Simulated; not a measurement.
# Ge8Pr4Li4, a composed functional: a self-consistent calculation at fixed positions

Program: an electronic-structure code (development build), plane waves with its own PAW datasets. The cell is strained, with displaced atoms. It was generated, and needn't be a real material.

## Input

Lengths are in Å, energies in eV and positions fractional. Keys for the starting density, mixing and convergence are left out.

```yaml
crystal:
  lattice:
    - [7.748162, 0.031508, 0.020079]
    - [0.015991, 3.93271, -0.009659]
    - [0.027565, -0.026126, 10.590462]
  atoms:
    - { symbol: Ge, position: [0.203856, 0.262246, 0.064957] }
    - { symbol: Ge, position: [0.265213, 0.76445, 0.566034] }
    - { symbol: Ge, position: [0.721727, 0.24349, 0.429992] }
    - { symbol: Ge, position: [0.783883, 0.739006, 0.932964] }
    - { symbol: Ge, position: [0.163764, 0.250226, 0.686895] }
    - { symbol: Ge, position: [0.346472, 0.75736, 0.18069] }
    - { symbol: Ge, position: [0.662426, 0.251937, 0.825765] }
    - { symbol: Ge, position: [0.837319, 0.744736, 0.310755] }
    - { symbol: Pr, position: [0.136086, 0.240568, 0.372512] }
    - { symbol: Pr, position: [0.350311, 0.743456, 0.868502] }
    - { symbol: Pr, position: [0.650754, 0.245896, 0.128213] }
    - { symbol: Pr, position: [0.868794, 0.748438, 0.640596] }
    - { symbol: Li, position: [0.493068, 0.262415, 0.611758] }
    - { symbol: Li, position: [0.008139, 0.71781, 0.113192] }
    - { symbol: Li, position: [0.996689, 0.224732, 0.893787] }
    - { symbol: Li, position: [0.506012, 0.730252, 0.378798] }
kpoints:
  mp_grid: { grid: [3, 5, 2], shift: [0.0, 0.0, 0.5] }
magnetization:
  spin_polarized: false
scf:
  occupations: { method: methfessel_paxton, width: 0.2917 }
  lower_state_search: "off"
hamiltonian:
  pseudopotentials: { kind: paw }
  xc: { exchange: { rpw86: 0.52, slater: 0.48 }, correlation: lyp }
basis:
  ecutwfc: 420
```

## Result

- Free energy: -62222.5824 eV per cell, -3888.9114 eV per atom (its zero depends on the PAW datasets)
- Energy extrapolated to zero smearing: -62222.4850 eV per cell
- Valence electrons: 176
- k-points at the start of the run: 15
- Spin: not polarised

Electrons near each atom are the smooth valence density's integral over a sphere (radii in Å: Ge 1.40, Pr 1.40, Li 1.40). The spheres may overlap, only waves up to 11 Å⁻¹ are summed, and the values aren't ionic charges.

| Atom | Electrons |
|---|---|
| Ge 1 | 13.08 |
| Ge 2 | 13.15 |
| Ge 3 | 13.10 |
| Ge 4 | 13.15 |
| Ge 5 | 13.16 |
| Ge 6 | 13.06 |
| Ge 7 | 13.13 |
| Ge 8 | 13.12 |
| Pr 9 | 10.43 |
| Pr 10 | 10.43 |
| Pr 11 | 10.45 |
| Pr 12 | 10.44 |
| Li 13 | 2.88 |
| Li 14 | 3.05 |
| Li 15 | 3.05 |
| Li 16 | 2.93 |

Long-wave Fourier components of the smooth valence density, as its integral over the cell times exp(-iG·r), in electrons:

| h k l | d, Å | Re | Im |
|---|---|---|---|
| 0 0 1 | 10.590 | 2.43 | 0.14 |
| 1 0 0 | 7.748 | 4.07 | 0.17 |
| 1 0 1 | 6.269 | -9.68 | 3.01 |
| 1 0 -1 | 6.238 | -14.2 | 0.73 |
| 0 0 2 | 5.295 | -1.72 | 1.11 |
| 1 0 2 | 4.382 | -36.5 | -2.61 |
| 1 0 -2 | 4.361 | 37.9 | 0.40 |
| 0 1 0 | 3.933 | -0.45 | -0.07 |
| 2 0 0 | 3.874 | -57.1 | -2.71 |
| 0 1 -1 | 3.693 | -8.85 | 0.14 |
| 0 1 1 | 3.681 | 3.80 | -0.21 |
| 2 0 1 | 3.644 | 7.34 | -0.93 |
| 2 0 -1 | 3.632 | -8.14 | 1.58 |
| 0 0 3 | 3.530 | 0.56 | 0.21 |

This state isn't known to be the ground state.
